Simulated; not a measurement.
# Cs2Hg2Br6, a composed functional: a self-consistent calculation at fixed positions

Program: an electronic-structure code (development build), plane waves with its own PAW datasets. The cell is a slab in vacuum. It was generated, and needn't be a real material.

## Input

Lengths are in Å, energies in eV and positions fractional. Keys for the starting density, mixing and convergence are left out.

```yaml
crystal:
  lattice:
    - [5.883574, 0.0, 0.0]
    - [-0.02153, 8.336602, 0.0]
    - [0.0, 0.0, 17.458239]
  atoms:
    - { symbol: Cs, position: [0.978105, 0.11231, 0.07227] }
    - { symbol: Cs, position: [0.027412, 0.630424, 0.274006] }
    - { symbol: Hg, position: [0.541798, 0.612784, 0.061492] }
    - { symbol: Hg, position: [0.521802, 0.128432, 0.296625] }
    - { symbol: Br, position: [0.501661, 0.362814, 0.192385] }
    - { symbol: Br, position: [0.472092, 0.862385, 0.415865] }
    - { symbol: Br, position: [0.990675, 0.628667, 0.039278] }
    - { symbol: Br, position: [0.94122, 0.078452, 0.308576] }
    - { symbol: Br, position: [0.521027, 0.878285, 0.168309] }
    - { symbol: Br, position: [0.461295, 0.336216, 0.434061] }
kpoints:
  mp_grid: { grid: [3, 2, 1], shift: [0.5, 0.5, 0.0] }
magnetization:
  spin_polarized: false
scf:
  occupations: { method: fermi_dirac }
  lower_state_search: "off"
hamiltonian:
  pseudopotentials: { kind: paw }
  xc: { exchange: { rpw86: 0.66, rpbe: 0.34 }, correlation: lda }
basis:
  ecutwfc: 420
```

## Result

- Free energy: -56577.1654 eV per cell, -5657.7165 eV per atom (its zero depends on the PAW datasets)
- Energy extrapolated to zero smearing: -56577.0167 eV per cell
- Valence electrons: 100
- k-points at the start of the run: 3
- Spin: not polarised

Electrons near each atom are the smooth valence density's integral over a sphere (radii in Å: Cs 1.40, Hg 1.40, Br 1.40). The spheres may overlap, only waves up to 11 Å⁻¹ are summed, and the values aren't ionic charges.

| Atom | Electrons |
|---|---|
| Cs 1 | 6.65 |
| Cs 2 | 6.66 |
| Hg 3 | 18.43 |
| Hg 4 | 18.44 |
| Br 5 | 6.06 |
| Br 6 | 5.88 |
| Br 7 | 6.01 |
| Br 8 | 6.08 |
| Br 9 | 6.04 |
| Br 10 | 5.88 |

Long-wave Fourier components of the smooth valence density, as its integral over the cell times exp(-iG·r), in electrons:

| h k l | d, Å | Re | Im |
|---|---|---|---|
| 0 0 1 | 17.458 | 16.5 | -65.1 |
| 0 0 2 | 8.729 | -4.44 | -4.77 |
| 0 1 0 | 8.337 | 1.71 | 0.00 |
| 0 1 1 | 7.523 | -23.9 | 7.25 |
| 0 1 -1 | 7.523 | -9.82 | 25.9 |
| 0 1 2 | 6.029 | -4.84 | 33.1 |
| 0 1 -2 | 6.029 | -33.3 | 1.37 |
| 1 0 0 | 5.884 | -32.6 | 7.47 |
| 0 0 3 | 5.819 | 21.0 | -14.8 |
| 1 0 1 | 5.575 | 7.33 | 28.7 |
| 1 0 -1 | 5.575 | -2.32 | -16.0 |
| 1 0 2 | 4.879 | 5.75 | -0.23 |
| 1 0 -2 | 4.879 | -1.87 | -0.09 |
| 1 -1 0 | 4.813 | 1.03 | -2.49 |

This state isn't known to be the ground state.
